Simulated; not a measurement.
# Sb4Zn2Nd2, PBE: a self-consistent calculation at fixed positions

Program: an electronic-structure code (development build), plane waves with its own PAW datasets. The cell is a known structure type with other elements put in, then strained and with its atoms displaced. It was generated, and needn't be a real material.

## Input

Lengths are in Å, energies in eV and positions fractional. Keys for the starting density, mixing and convergence are left out.

```yaml
crystal:
  lattice:
    - [4.266258, 0.037654, -0.060261]
    - [0.038025, 4.2286, 0.002861]
    - [-0.157726, 0.007415, 10.804242]
  atoms:
    - { symbol: Sb, position: [0.312539, 0.27376, 0.17325] }
    - { symbol: Sb, position: [0.768622, 0.718092, 0.816659] }
    - { symbol: Zn, position: [0.256272, 0.703998, 0.004296] }
    - { symbol: Zn, position: [0.754777, 0.180737, 0.020946] }
    - { symbol: Nd, position: [0.223782, 0.257823, 0.752517] }
    - { symbol: Nd, position: [0.740355, 0.73255, 0.290479] }
    - { symbol: Sb, position: [0.257213, 0.815583, 0.520932] }
    - { symbol: Sb, position: [0.804066, 0.200435, 0.49745] }
kpoints:
  mp_grid: { grid: [4, 4, 2], shift: [0.5, 0.0, 0.0] }
magnetization:
  spin_polarized: false
scf:
  occupations: { method: fermi_dirac }
  lower_state_search: "off"
hamiltonian:
  pseudopotentials: { kind: paw }
  xc: pbe
basis:
  ecutwfc: 420
```

## Result

- Free energy: -47237.7455 eV per cell, -5904.7182 eV per atom (its zero depends on the PAW datasets)
- Energy extrapolated to zero smearing: -47237.1288 eV per cell
- Valence electrons: 112
- k-points at the start of the run: 16
- Spin: not polarised

Electrons near each atom are the smooth valence density's integral over a sphere (radii in Å: Sb 1.40, Zn 1.40, Nd 1.40). The spheres may overlap, only waves up to 11 Å⁻¹ are summed, and the values aren't ionic charges.

| Atom | Electrons |
|---|---|
| Sb 1 | 13.29 |
| Sb 2 | 13.23 |
| Zn 3 | 11.19 |
| Zn 4 | 11.19 |
| Nd 5 | 11.65 |
| Nd 6 | 11.63 |
| Sb 7 | 13.31 |
| Sb 8 | 13.32 |

Long-wave Fourier components of the smooth valence density, as its integral over the cell times exp(-iG·r), in electrons:

| h k l | d, Å | Re | Im |
|---|---|---|---|
| 0 0 1 | 10.801 | 3.98 | 0.64 |
| 0 0 2 | 5.401 | 9.60 | -1.53 |
| 1 0 0 | 4.264 | 1.11 | 0.29 |
| 0 1 0 | 4.228 | 3.86 | -0.03 |
| 1 0 -1 | 4.006 | -5.50 | -8.93 |
| 0 1 1 | 3.939 | -12.1 | -1.94 |
| 0 1 -1 | 3.935 | -3.26 | -1.91 |
| 1 0 1 | 3.928 | -3.54 | 4.51 |
| 0 0 3 | 3.600 | -16.4 | -5.07 |
| 1 0 -2 | 3.395 | 22.4 | -4.91 |
| 0 1 2 | 3.332 | -6.35 | -2.23 |
| 0 1 -2 | 3.326 | 28.2 | 2.61 |
| 1 0 2 | 3.301 | -15.5 | 2.88 |
| 1 1 0 | 3.030 | 3.42 | 3.20 |

This state isn't known to be the ground state.
